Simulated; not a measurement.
# Au2Bi, LDA with spin-orbit coupling: a self-consistent calculation at fixed positions

Program: an electronic-structure code (development build), plane waves with its own PAW datasets. The cell is a known structure type with other elements put in, then strained and with its atoms displaced. It was generated, and needn't be a real material.

## Input

Lengths are in Å, energies in eV and positions fractional. Keys for the starting density, mixing and convergence are left out.

```yaml
crystal:
  lattice:
    - [-0.051149, 3.326928, 3.41831]
    - [3.38865, -0.054142, 3.421304]
    - [3.283233, 3.224504, 0.051275]
  atoms:
    - { symbol: Au, position: [0.961574, 0.128334, 0.97649] }
    - { symbol: Au, position: [0.23265, 0.311571, 0.217399] }
    - { symbol: Bi, position: [0.438348, 0.585365, 0.511137] }
kpoints:
  mp_grid: { grid: [5, 5, 5], shift: [0.5, 0.5, 0.5] }
magnetization:
  noncollinear: true
  spin_orbit: true
scf:
  occupations: { method: fermi_dirac }
hamiltonian:
  pseudopotentials: { kind: paw_fr }
  xc: lda
basis:
  ecutwfc: 420
```

## Result

- Free energy: -37927.0095 eV per cell, -12642.3365 eV per atom (its zero depends on the PAW datasets)
- Energy extrapolated to zero smearing: -37926.9878 eV per cell
- Valence electrons: 53
- k-points at the start of the run: 63
- Spin: spinor wavefunctions, with every site's spin moment under 0.01 μB

Electrons near each atom are the smooth valence density's integral over a sphere (radii in Å: Au 1.40, Bi 1.40). The spheres may overlap, only waves up to 11 Å⁻¹ are summed, and the values aren't ionic charges.

| Atom | Electrons |
|---|---|
| Au 1 | 17.75 |
| Au 2 | 17.90 |
| Bi 3 | 12.82 |

Long-wave Fourier components of the smooth valence density, as its integral over the cell times exp(-iG·r), in electrons:

| h k l | d, Å | Re | Im |
|---|---|---|---|
| 0 1 0 | 3.933 | -4.12 | -18.2 |
| 1 0 0 | 3.929 | 6.04 | -14.4 |
| 1 1 1 | 3.847 | 4.22 | 10.4 |
| 0 0 1 | 3.770 | 6.85 | -10.8 |
| 1 1 0 | 3.394 | 7.27 | -4.71 |
| 0 1 1 | 3.358 | 4.78 | -10.5 |
| 1 0 1 | 3.300 | 7.91 | 3.60 |
| 1 -1 0 | 2.411 | 16.4 | 17.2 |
| 1 2 1 | 2.407 | 15.7 | -16.9 |
| 2 1 1 | 2.384 | 23.9 | -0.30 |
| 1 0 -1 | 2.368 | 23.2 | 2.51 |
| 0 1 -1 | 2.348 | 17.7 | -14.9 |
| 1 1 2 | 2.300 | 22.3 | -2.74 |
| 0 2 1 | 2.057 | 2.75 | 3.08 |

This state isn't known to be the ground state.
